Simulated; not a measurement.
# Li4Si2O6, a composed functional: a self-consistent calculation at fixed positions

Program: an electronic-structure code (development build), plane waves with its own PAW datasets. The cell is a slab in vacuum. It was generated, and needn't be a real material.

## Input

Lengths are in Å, energies in eV and positions fractional. Keys for the starting density, mixing and convergence are left out.

```yaml
crystal:
  lattice:
    - [5.536049, 0.0, 0.0]
    - [-0.000136, 4.740741, 0.0]
    - [0.0, 0.0, 15.938539]
  atoms:
    - { symbol: Li, position: [0.927569, 0.031352, 0.249224] }
    - { symbol: Li, position: [0.268391, 0.489668, 0.230589] }
    - { symbol: Li, position: [0.440271, 0.986981, 0.147531] }
    - { symbol: Li, position: [0.292838, 0.494667, 0.040512] }
    - { symbol: Si, position: [0.75358, 0.508565, 0.140893] }
    - { symbol: Si, position: [0.935911, 0.013461, 0.049005] }
    - { symbol: O, position: [0.928446, 0.596002, 0.224286] }
    - { symbol: O, position: [0.28331, 0.076552, 0.256537] }
    - { symbol: O, position: [0.474236, 0.5951, 0.137455] }
    - { symbol: O, position: [0.209038, 0.075827, 0.0453] }
    - { symbol: O, position: [0.788053, 0.175762, 0.122251] }
    - { symbol: O, position: [0.900822, 0.634881, 0.053964] }
kpoints:
  mp_grid: { grid: [3, 4, 1], shift: [0.5, 0.0, 0.0] }
magnetization:
  spin_polarized: false
scf:
  occupations: { method: fermi_dirac }
  lower_state_search: "off"
hamiltonian:
  pseudopotentials: { kind: paw }
  xc: { exchange: rpbe, correlation: pbe }
basis:
  ecutwfc: 420
```

## Result

- Free energy: -5522.4557 eV per cell, -460.2046 eV per atom (its zero depends on the PAW datasets)
- Energy extrapolated to zero smearing: -5522.3297 eV per cell
- Valence electrons: 56
- k-points at the start of the run: 7
- Spin: not polarised

Electrons near each atom are the smooth valence density's integral over a sphere (radii in Å: Li 1.40, Si 1.40, O 0.95). The spheres may overlap, only waves up to 11 Å⁻¹ are summed, and the values aren't ionic charges.

| Atom | Electrons |
|---|---|
| Li 1 | 2.81 |
| Li 2 | 3.27 |
| Li 3 | 3.41 |
| Li 4 | 2.98 |
| Si 5 | 6.87 |
| Si 6 | 5.90 |
| O 7 | 5.72 |
| O 8 | 5.47 |
| O 9 | 5.88 |
| O 10 | 5.82 |
| O 11 | 6.00 |
| O 12 | 5.81 |

Long-wave Fourier components of the smooth valence density, as its integral over the cell times exp(-iG·r), in electrons:

| h k l | d, Å | Re | Im |
|---|---|---|---|
| 0 0 1 | 15.938 | 31.0 | -37.2 |
| 0 0 2 | 7.969 | -4.50 | -29.2 |
| 1 0 0 | 5.536 | 7.03 | -2.01 |
| 0 0 3 | 5.313 | -5.93 | -6.33 |
| 1 0 1 | 5.230 | 2.91 | -1.86 |
| 1 0 -1 | 5.230 | 5.18 | 4.18 |
| 0 1 0 | 4.741 | -0.47 | -0.12 |
| 1 0 2 | 4.547 | 6.47 | 1.45 |
| 1 0 -2 | 4.547 | -2.90 | 1.18 |
| 0 1 1 | 4.544 | -1.40 | 1.49 |
| 0 1 -1 | 4.544 | -1.02 | -0.50 |
| 0 1 2 | 4.074 | 1.62 | 3.90 |
| 0 1 -2 | 4.074 | 0.10 | -3.43 |
| 0 0 4 | 3.985 | 4.84 | -6.74 |

This state isn't known to be the ground state.
